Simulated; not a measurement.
# NEr, a composed functional: a self-consistent calculation at fixed positions

Program: an electronic-structure code (development build), plane waves with its own PAW datasets. The cell matches entry 9008628 of the Crystallography Open Database, at 1.018 times its volume per atom.

## Input

Lengths are in Å, energies in eV and positions fractional. Keys for the starting density, mixing and convergence are left out.

```yaml
crystal:
  lattice:
    - [0.0, 2.433776, 2.433776]
    - [2.433776, 0.0, 2.433776]
    - [2.433776, 2.433776, 0.0]
  atoms:
    - { symbol: "N", position: [0.5, 0.5, 0.5] }
    - { symbol: Er, position: [0.0, 0.0, 0.0] }
kpoints:
  mp_grid: { grid: [6, 6, 6], shift: [0.0, 0.0, 0.0] }
magnetization:
  spin_polarized: false
scf:
  occupations: { method: fermi_dirac }
  lower_state_search: "off"
hamiltonian:
  pseudopotentials: { kind: paw }
  xc:
    exchange: { pbe: { weight: 1.0, kappa: 0.948, mu: 0.219 } }
    correlation: { pbe: { weight: 1.0, beta: 0.0314 } }
basis:
  ecutwfc: 420
```

## Result

- Free energy: -12503.6998 eV per cell, -6251.8499 eV per atom (its zero depends on the PAW datasets)
- Energy extrapolated to zero smearing: -12503.4637 eV per cell
- Valence electrons: 27
- k-points at the start of the run: 16
- Spin: not polarised

Electrons near each atom are the smooth valence density's integral over a sphere (radii in Å: N 1.02, Er 1.40). The spheres may overlap, only waves up to 11 Å⁻¹ are summed, and the values aren't ionic charges.

| Atom | Electrons |
|---|---|
| N 1 | 4.80 |
| Er 2 | 20.12 |

Long-wave Fourier components of the smooth valence density, as its integral over the cell times exp(-iG·r), in electrons:

| h k l | d, Å | Re | Im |
|---|---|---|---|
| 0 0 1 | 2.810 | 10.6 | 0.00 |
| 0 1 0 | 2.810 | 10.6 | 0.00 |
| 1 0 0 | 2.810 | 10.6 | 0.00 |
| 1 1 1 | 2.810 | 10.6 | 0.00 |
| 0 1 1 | 2.434 | 15.3 | 0.00 |
| 1 0 1 | 2.434 | 15.3 | 0.00 |
| 1 1 0 | 2.434 | 15.3 | 0.00 |
| 0 1 -1 | 1.721 | 9.80 | 0.00 |
| 1 0 -1 | 1.721 | 9.80 | 0.00 |
| 1 1 2 | 1.721 | 9.80 | 0.00 |
| 1 2 1 | 1.721 | 9.80 | 0.00 |
| 1 -1 0 | 1.721 | 9.80 | 0.00 |
| 2 1 1 | 1.721 | 9.80 | 0.00 |
| 0 1 2 | 1.468 | 5.46 | 0.00 |

This state isn't known to be the ground state.
